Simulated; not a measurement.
# KAg2PS4, a composed functional: a self-consistent calculation at fixed positions

Program: an electronic-structure code (development build), plane waves with its own PAW datasets. The cell is a known structure type with other elements put in, at an estimated volume, with no exact symmetry. It was generated, and needn't be a real material.

## Input

Lengths are in Å, energies in eV and positions fractional. Keys for the starting density, mixing and convergence are left out.

```yaml
crystal:
  lattice:
    - [-3.0425186, 2.96732216, 3.86202938]
    - [3.1446867, -3.37242477, 4.27478]
    - [3.15881434, 3.48872051, -4.19164852]
  atoms:
    - { symbol: K, position: [0.511172, 0.498685, 0.022879] }
    - { symbol: Ag, position: [0.732355, 0.26035, 0.496726] }
    - { symbol: Ag, position: [0.239366, 0.762322, 0.504858] }
    - { symbol: P, position: [0.023164, 0.029171, 0.015643] }
    - { symbol: S, position: [0.310824, 0.307782, 0.352274] }
    - { symbol: S, position: [0.678333, 0.040326, 0.025811] }
    - { symbol: S, position: [0.951381, 0.945906, 0.625704] }
    - { symbol: S, position: [0.030119, 0.676522, 0.97841] }
kpoints:
  mp_grid: { grid: [4, 4, 4], shift: [0.5, 0.5, 0.5] }
magnetization:
  spin_polarized: false
scf:
  occupations: { method: fermi_dirac }
  lower_state_search: "off"
hamiltonian:
  pseudopotentials: { kind: paw }
  xc: { exchange: r2scan, correlation: pbesol }
basis:
  ecutwfc: 500
```

## Result

- Free energy: -21169.7921 eV per cell, -2646.2240 eV per atom (its zero depends on the PAW datasets)
- Energy extrapolated to zero smearing: -21169.7921 eV per cell
- Valence electrons: 76
- k-points at the start of the run: 32
- Spin: not polarised

Electrons near each atom are the smooth valence density's integral over a sphere (radii in Å: K 1.40, Ag 1.40, P 1.39, S 1.32). The spheres may overlap, only waves up to 11 Å⁻¹ are summed, and the values aren't ionic charges.

| Atom | Electrons |
|---|---|
| K 1 | 7.87 |
| Ag 2 | 18.24 |
| Ag 3 | 18.12 |
| P 4 | 6.07 |
| S 5 | 6.01 |
| S 6 | 5.66 |
| S 7 | 5.63 |
| S 8 | 5.54 |

Long-wave Fourier components of the smooth valence density, as the integral over the cell of the density times exp(-iG·r), in electrons:

| h k l | d, Å | Re | Im |
|---|---|---|---|
| 0 1 -1 | 5.304 | 2.60 | -0.34 |
| 0 1 0 | 5.043 | 1.48 | -0.41 |
| 1 0 -1 | 4.906 | 0.07 | -1.26 |
| 1 0 0 | 4.804 | 0.60 | 0.37 |
| 0 0 1 | 4.588 | -18.8 | -1.61 |
| 1 -1 0 | 4.415 | -18.1 | -5.71 |
| 1 1 -1 | 4.052 | -23.8 | -0.90 |
| 1 -1 1 | 3.214 | 26.5 | 2.59 |
| 1 -1 -1 | 3.149 | 25.0 | 5.17 |
| 0 2 -1 | 3.128 | 32.7 | -11.9 |
| 1 1 -2 | 3.118 | 32.1 | 10.7 |
| 1 1 0 | 2.962 | 30.4 | 7.91 |
| 2 0 -1 | 2.860 | 30.4 | -3.92 |
| 0 1 -2 | 2.808 | -5.05 | 4.99 |

This state isn't known to be the ground state.
